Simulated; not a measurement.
# Br, r2SCAN: a self-consistent calculation at fixed positions

Program: an electronic-structure code (development build), plane waves with its own PAW datasets. The system is an isolated atom, molecule or cluster in a periodic box.

## Input

Lengths are in Å, energies in eV and positions fractional. Keys for the starting density, mixing and convergence are left out.

```yaml
crystal:
  lattice:
    - [10.484379, 0.0, 0.0]
    - [0.0, 8.319636, 0.0]
    - [0.0, 0.0, 9.575715]
  atoms:
    - { symbol: Br, position: [0.440197, 0.346066, 0.720046] }
kpoints:
  mp_grid: { grid: [1, 1, 1], shift: [0.0, 0.0, 0.0] }
magnetization:
  spin_polarized: false
scf:
  occupations: { method: methfessel_paxton, width: 0.0129 }
  lower_state_search: "off"
hamiltonian:
  pseudopotentials: { kind: paw }
  xc: r2scan
basis:
  ecutwfc: 500
```

## Result

- Free energy: -2791.0140 eV per cell, -2791.0140 eV per atom (its zero depends on the PAW datasets)
- Energy extrapolated to zero smearing: -2791.0126 eV per cell
- Valence electrons: 7
- k-points at the start of the run: 1
- Spin: not polarised

Electrons near each atom are the smooth valence density's integral over a sphere (radii in Å: Br 1.40). The spheres may overlap, only waves up to 11 Å⁻¹ are summed, and the values aren't ionic charges.

| Atom | Electrons |
|---|---|
| Br 1 | 5.72 |

Long-wave Fourier components of the smooth valence density, as its integral over the cell times exp(-iG·r), in electrons:

| h k l | d, Å | Re | Im |
|---|---|---|---|
| 1 0 0 | 10.484 | -6.03 | -2.38 |
| 0 0 1 | 9.576 | -1.19 | 6.27 |
| 0 1 0 | 8.320 | -3.52 | -5.10 |
| 1 0 1 | 7.071 | 3.16 | -5.00 |
| 1 0 -1 | 7.071 | -1.10 | 5.81 |
| 1 1 0 | 6.517 | 1.30 | 5.59 |
| 1 -1 0 | 6.517 | 4.77 | -3.20 |
| 0 1 1 | 6.280 | 5.18 | -2.28 |
| 0 1 -1 | 6.280 | -3.97 | 4.02 |
| 1 1 1 | 5.388 | -5.24 | 0.21 |
| 1 1 -1 | 5.388 | 4.80 | -2.12 |
| 1 -1 1 | 5.388 | 2.06 | 4.82 |
| 1 -1 -1 | 5.388 | -3.68 | -3.73 |
| 2 0 0 | 5.242 | 3.77 | 3.52 |

This state isn't known to be the ground state.
